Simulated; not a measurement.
# PbGeS4Li2, PBE: a self-consistent calculation at fixed positions

Program: an electronic-structure code (development build), plane waves with its own PAW datasets. The cell is strained, with displaced atoms. It was generated, and needn't be a real material.

## Input

Lengths are in Å, energies in eV and positions fractional. Keys for the starting density, mixing and convergence are left out.

```yaml
crystal:
  lattice:
    - [-3.235417, 3.210766, 3.844347]
    - [3.252652, -3.201193, 3.850786]
    - [3.240637, 3.206413, -3.836301]
  atoms:
    - { symbol: Pb, position: [0.006206, 0.98363, 0.00299] }
    - { symbol: Ge, position: [0.488455, 0.46743, 0.964641] }
    - { symbol: S, position: [0.42255, 0.431457, 0.55111] }
    - { symbol: S, position: [0.5331, 0.136028, 0.980814] }
    - { symbol: S, position: [0.830195, 0.828743, 0.394765] }
    - { symbol: S, position: [0.181933, 0.551095, 0.015758] }
    - { symbol: Li, position: [0.759796, 0.248639, 0.478493] }
    - { symbol: Li, position: [0.241777, 0.730028, 0.516734] }
kpoints:
  mp_grid: { grid: [4, 4, 4], shift: [0.0, 0.5, 0.0] }
magnetization:
  spin_polarized: false
scf:
  occupations: { method: cold, width: 0.0658 }
  lower_state_search: "off"
hamiltonian:
  pseudopotentials: { kind: paw }
  xc: pbe
basis:
  ecutwfc: 420
```

## Result

- Free energy: -20224.7284 eV per cell, -2528.0910 eV per atom (its zero depends on the PAW datasets)
- Energy extrapolated to zero smearing: -20224.7284 eV per cell
- Valence electrons: 58
- k-points at the start of the run: 32
- Spin: not polarised

Electrons near each atom are the smooth valence density's integral over a sphere (radii in Å: Pb 1.40, Ge 1.40, S 1.32, Li 1.40). The spheres may overlap, only waves up to 11 Å⁻¹ are summed, and the values aren't ionic charges.

| Atom | Electrons |
|---|---|
| Pb 1 | 11.81 |
| Ge 2 | 13.72 |
| S 3 | 5.41 |
| S 4 | 5.52 |
| S 5 | 5.38 |
| S 6 | 5.49 |
| Li 7 | 2.74 |
| Li 8 | 2.96 |

Long-wave Fourier components of the smooth valence density, as its integral over the cell times exp(-iG·r), in electrons:

| h k l | d, Å | Re | Im |
|---|---|---|---|
| 0 1 0 | 4.973 | -4.49 | -1.17 |
| 1 0 -1 | 4.952 | -4.88 | 0.58 |
| 1 0 0 | 4.934 | -5.21 | -2.60 |
| 0 1 -1 | 4.922 | -3.14 | 0.03 |
| 0 0 1 | 4.568 | 17.9 | 1.08 |
| 1 -1 0 | 4.561 | 19.2 | -1.86 |
| 1 1 -1 | 3.848 | 12.1 | 1.05 |
| 1 -1 -1 | 3.247 | 11.0 | -3.49 |
| 1 -1 1 | 3.209 | 12.3 | -1.33 |
| 1 1 0 | 2.950 | 18.8 | 12.4 |
| 0 2 -1 | 2.943 | 20.4 | -4.96 |
| 2 0 -1 | 2.939 | 20.1 | -9.64 |
| 1 1 -2 | 2.936 | 20.4 | 8.69 |
| 0 1 1 | 2.717 | 0.38 | -5.88 |

This state isn't known to be the ground state.
